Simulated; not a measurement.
# Ca2Ni2Ga4, PBE: a self-consistent calculation at fixed positions

Program: an electronic-structure code (development build), plane waves with its own PAW datasets. The cell is strained, with displaced atoms. It was generated, and needn't be a real material.

## Input

Lengths are in Å, energies in eV and positions fractional. Keys for the starting density, mixing and convergence are left out.

```yaml
crystal:
  lattice:
    - [4.076312, 0.081334, 0.119731]
    - [1.93429, -5.106739, -0.001541]
    - [-0.20534, -0.082466, -7.223438]
  atoms:
    - { symbol: Ca, position: [0.470493, 0.112849, 0.248101] }
    - { symbol: Ca, position: [0.57544, 0.889792, 0.744754] }
    - { symbol: Ni, position: [0.274576, 0.450983, 0.76673] }
    - { symbol: Ni, position: [0.729883, 0.573964, 0.247672] }
    - { symbol: Ga, position: [0.167693, 0.664608, 0.452717] }
    - { symbol: Ga, position: [0.836396, 0.319867, 0.943539] }
    - { symbol: Ga, position: [0.847522, 0.287363, 0.534241] }
    - { symbol: Ga, position: [0.154625, 0.700075, 0.054346] }
kpoints:
  mp_grid: { grid: [5, 4, 3], shift: [0.0, 0.5, 0.5] }
magnetization:
  spin_polarized: false
scf:
  occupations: { method: fermi_dirac }
  lower_state_search: "off"
hamiltonian:
  pseudopotentials: { kind: paw }
  xc: pbe
basis:
  ecutwfc: 420
```

## Result

- Free energy: -30448.8903 eV per cell, -3806.1113 eV per atom (its zero depends on the PAW datasets)
- Energy extrapolated to zero smearing: -30448.8171 eV per cell
- Valence electrons: 108
- k-points at the start of the run: 30
- Spin: not polarised

Electrons near each atom are the smooth valence density's integral over a sphere (radii in Å: Ca 1.40, Ni 1.38, Ga 1.40). The spheres may overlap, only waves up to 11 Å⁻¹ are summed, and the values aren't ionic charges.

| Atom | Electrons |
|---|---|
| Ca 1 | 8.53 |
| Ca 2 | 8.51 |
| Ni 3 | 17.67 |
| Ni 4 | 17.73 |
| Ga 5 | 12.03 |
| Ga 6 | 12.05 |
| Ga 7 | 11.97 |
| Ga 8 | 12.05 |

Long-wave Fourier components of the smooth valence density, as its integral over the cell times exp(-iG·r), in electrons:

| h k l | d, Å | Re | Im |
|---|---|---|---|
| 0 0 1 | 7.213 | 1.23 | -0.90 |
| 0 1 0 | 5.143 | -34.7 | 1.51 |
| 0 1 1 | 4.231 | 12.5 | 1.09 |
| 0 1 -1 | 4.146 | -15.6 | 1.43 |
| 1 0 0 | 3.835 | 5.23 | 1.70 |
| 1 1 0 | 3.734 | 4.14 | 3.37 |
| 0 0 2 | 3.607 | -9.53 | 3.71 |
| 1 0 -1 | 3.477 | -15.3 | -0.76 |
| 1 1 -1 | 3.378 | 13.6 | -1.70 |
| 1 0 1 | 3.303 | 14.4 | -0.96 |
| 1 1 1 | 3.257 | -14.2 | 1.86 |
| 0 1 2 | 2.983 | 9.47 | -8.31 |
| 0 1 -2 | 2.923 | 1.60 | 2.11 |
| 1 0 -2 | 2.712 | 27.3 | -1.64 |

This state isn't known to be the ground state.
